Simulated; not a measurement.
# BiGe, a composed functional: a self-consistent calculation at fixed positions

Program: an electronic-structure code (development build), plane waves with its own PAW datasets. The cell is a known structure type with other elements put in, at an estimated volume. It was generated, and needn't be a real material.

## Input

Lengths are in Å, energies in eV and positions fractional. Keys for the starting density, mixing and convergence are left out.

```yaml
crystal:
  lattice:
    - [0.0, 2.969043, 2.969043]
    - [2.969043, 0.0, 2.969043]
    - [2.969043, 2.969043, 0.0]
  atoms:
    - { symbol: Bi, position: [0.0, 0.0, 0.0] }
    - { symbol: Ge, position: [0.5, 0.5, 0.5] }
kpoints:
  mp_grid: { grid: [5, 5, 5], shift: [0.0, 0.0, 0.0] }
magnetization:
  spin_polarized: false
scf:
  occupations: { method: tetrahedron }
  lower_state_search: "off"
hamiltonian:
  pseudopotentials: { kind: paw }
  xc: { exchange: r2scan, correlation: pbe }
basis:
  ecutwfc: 500
```

## Result

- Free energy: -16710.9193 eV per cell, -8355.4596 eV per atom (its zero depends on the PAW datasets)
- Valence electrons: 29
- k-points at the start of the run: 10
- Spin: not polarised

Electrons near each atom are the smooth valence density's integral over a sphere (radii in Å: Bi 1.40, Ge 1.40). The spheres may overlap, only waves up to 11 Å⁻¹ are summed, and the values aren't ionic charges.

| Atom | Electrons |
|---|---|
| Bi 1 | 12.78 |
| Ge 2 | 12.87 |

Long-wave Fourier components of the smooth valence density, as its integral over the cell times exp(-iG·r), in electrons:

| h k l | d, Å | Re | Im |
|---|---|---|---|
| 0 0 1 | 3.428 | -1.38 | 0.00 |
| 0 1 0 | 3.428 | -1.38 | 0.00 |
| 1 0 0 | 3.428 | -1.38 | 0.00 |
| 1 1 1 | 3.428 | -1.38 | 0.00 |
| 0 1 1 | 2.969 | 17.4 | 0.00 |
| 1 0 1 | 2.969 | 17.4 | 0.00 |
| 1 1 0 | 2.969 | 17.4 | 0.00 |
| 0 1 -1 | 2.099 | 12.3 | 0.00 |
| 1 0 -1 | 2.099 | 12.3 | 0.00 |
| 1 1 2 | 2.099 | 12.3 | 0.00 |
| 1 -1 0 | 2.099 | 12.3 | 0.00 |
| 1 2 1 | 2.099 | 12.3 | 0.00 |
| 2 1 1 | 2.099 | 12.3 | 0.00 |
| 0 1 2 | 1.790 | -3.12 | 0.00 |

This state isn't known to be the ground state.
